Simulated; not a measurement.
# Al2O8P2, PBE: a self-consistent calculation at fixed positions

Program: an electronic-structure code (development build), plane waves with its own PAW datasets. The cell is strained, with displaced atoms. It was generated, and needn't be a real material.

## Input

Lengths are in Å, energies in eV and positions fractional. Keys for the starting density, mixing and convergence are left out.

```yaml
crystal:
  lattice:
    - [3.60219, 3.588021, -0.022512]
    - [3.430022, -3.415804, -0.039117]
    - [0.060886, -0.016409, -6.989369]
  atoms:
    - { symbol: Al, position: [0.213333, 0.810912, 0.761726] }
    - { symbol: Al, position: [0.78894, 0.214919, 0.250469] }
    - { symbol: O, position: [0.24969, 0.110167, 0.840951] }
    - { symbol: O, position: [0.775716, 0.86662, 0.347175] }
    - { symbol: O, position: [0.131468, 0.259562, 0.157601] }
    - { symbol: O, position: [0.879243, 0.76487, 0.651325] }
    - { symbol: P, position: [0.302868, 0.315253, 0.008053] }
    - { symbol: P, position: [0.696082, 0.7013, 0.505372] }
    - { symbol: O, position: [0.587824, 0.264976, 0.05532] }
    - { symbol: O, position: [0.405521, 0.708462, 0.559888] }
    - { symbol: O, position: [0.257171, 0.591388, 0.943534] }
    - { symbol: O, position: [0.72895, 0.404124, 0.44841] }
kpoints:
  mp_grid: { grid: [4, 4, 3], shift: [0.5, 0.0, 0.0] }
magnetization:
  spin_polarized: false
scf:
  occupations: { method: fermi_dirac }
  lower_state_search: "off"
hamiltonian:
  pseudopotentials: { kind: paw }
  xc: pbe
basis:
  ecutwfc: 420
```

## Result

- Free energy: -7134.3259 eV per cell, -594.5272 eV per atom (its zero depends on the PAW datasets)
- Energy extrapolated to zero smearing: -7134.3259 eV per cell
- Valence electrons: 64
- k-points at the start of the run: 24
- Spin: not polarised

Electrons near each atom are the smooth valence density's integral over a sphere (radii in Å: Al 1.40, O 0.95, P 1.39). The spheres may overlap, only waves up to 11 Å⁻¹ are summed, and the values aren't ionic charges.

| Atom | Electrons |
|---|---|
| Al 1 | 5.00 |
| Al 2 | 4.15 |
| O 3 | 6.06 |
| O 4 | 6.13 |
| O 5 | 6.14 |
| O 6 | 6.08 |
| P 7 | 11.38 |
| P 8 | 11.42 |
| O 9 | 6.03 |
| O 10 | 5.99 |
| O 11 | 6.17 |
| O 12 | 6.06 |

Long-wave Fourier components of the smooth valence density, as its integral over the cell times exp(-iG·r), in electrons:

| h k l | d, Å | Re | Im |
|---|---|---|---|
| 0 0 1 | 6.989 | -0.34 | 0.31 |
| 1 0 0 | 5.084 | -3.00 | -0.59 |
| 0 1 0 | 4.840 | -4.27 | 0.34 |
| 1 0 1 | 4.129 | 9.31 | -19.9 |
| 1 0 -1 | 4.094 | -10.1 | -18.9 |
| 0 1 1 | 4.009 | -9.79 | -17.5 |
| 0 1 -1 | 3.950 | 10.3 | -19.2 |
| 1 1 0 | 3.513 | -1.98 | 1.88 |
| 1 -1 0 | 3.499 | 8.69 | -0.62 |
| 0 0 2 | 3.494 | 10.4 | -0.57 |
| 1 1 1 | 3.161 | -0.44 | 8.36 |
| 1 -1 -1 | 3.135 | -6.76 | 0.55 |
| 1 -1 1 | 3.122 | 3.39 | -0.56 |
| 1 1 -1 | 3.116 | -1.89 | 6.50 |

This state isn't known to be the ground state.
